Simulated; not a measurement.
# CH3, r2SCAN: a self-consistent calculation at fixed positions

Program: an electronic-structure code (development build), plane waves with its own PAW datasets. The system is an isolated atom, molecule or cluster in a periodic box.

## Input

Lengths are in Å, energies in eV and positions fractional. Keys for the starting density, mixing and convergence are left out.

```yaml
crystal:
  lattice:
    - [10.895195, 0.0, 0.0]
    - [0.0, 10.61155, 0.0]
    - [0.0, 0.0, 9.855375]
  atoms:
    - { symbol: C, position: [0.491921477, 0.493053643, 0.53245594], spin: 1.0 }
    - { symbol: H, position: [0.430511932, 0.418714607, 0.515609138] }
    - { symbol: H, position: [0.569488068, 0.475119482, 0.46754406] }
    - { symbol: H, position: [0.452234187, 0.581285393, 0.508114043] }
kpoints:
  mp_grid: { grid: [1, 1, 1], shift: [0.0, 0.0, 0.0] }
magnetization:
  spin_polarized: true
scf:
  occupations: { method: fermi_dirac }
hamiltonian:
  pseudopotentials: { kind: paw }
  xc: r2scan
basis:
  ecutwfc: 500
```

## Result

- Free energy: -298.0295 eV per cell, -74.5074 eV per atom (its zero depends on the PAW datasets)
- Energy extrapolated to zero smearing: -298.0295 eV per cell
- Valence electrons: 7
- k-points at the start of the run: 1
- Spin: collinear
- Total spin moment of the cell: about 1.0 μB

Electrons near each atom are the smooth valence density's integral over a sphere (radii in Å: C 1.06, H 0.66). The spheres may overlap, only waves up to 11 Å⁻¹ are summed, and the values aren't ionic charges. The spin moments are the program's own, from other spheres that don't overlap.

| Atom | Electrons | Spin moment, μB |
|---|---|---|
| C 1 | 4.28 | 0.17 |
| H 2 | 0.93 | 0.00 |
| H 3 | 0.89 | 0.00 |
| H 4 | 0.91 | 0.00 |

Long-wave Fourier components of the smooth valence density, as its integral over the cell times exp(-iG·r), in electrons:

| h k l | d, Å | Re | Im |
|---|---|---|---|
| 1 0 0 | 10.895 | -6.51 | -0.46 |
| 0 1 0 | 10.612 | -6.48 | -0.31 |
| 0 0 1 | 9.855 | -6.55 | 0.78 |
| 1 1 0 | 7.602 | 6.03 | 0.65 |
| 1 -1 0 | 7.602 | 6.04 | 0.10 |
| 1 0 1 | 7.309 | 6.26 | -0.30 |
| 1 0 -1 | 7.309 | 5.94 | 1.19 |
| 0 1 1 | 7.221 | 6.09 | -0.43 |
| 0 1 -1 | 7.221 | 6.04 | 1.02 |
| 1 1 1 | 6.019 | -5.82 | 0.06 |
| 1 1 -1 | 6.019 | -5.47 | -1.28 |
| 1 -1 1 | 6.019 | -5.78 | 0.61 |
| 1 -1 -1 | 6.019 | -5.54 | -0.82 |
| 2 0 0 | 5.448 | 5.25 | 0.81 |

This state isn't known to be the ground state.
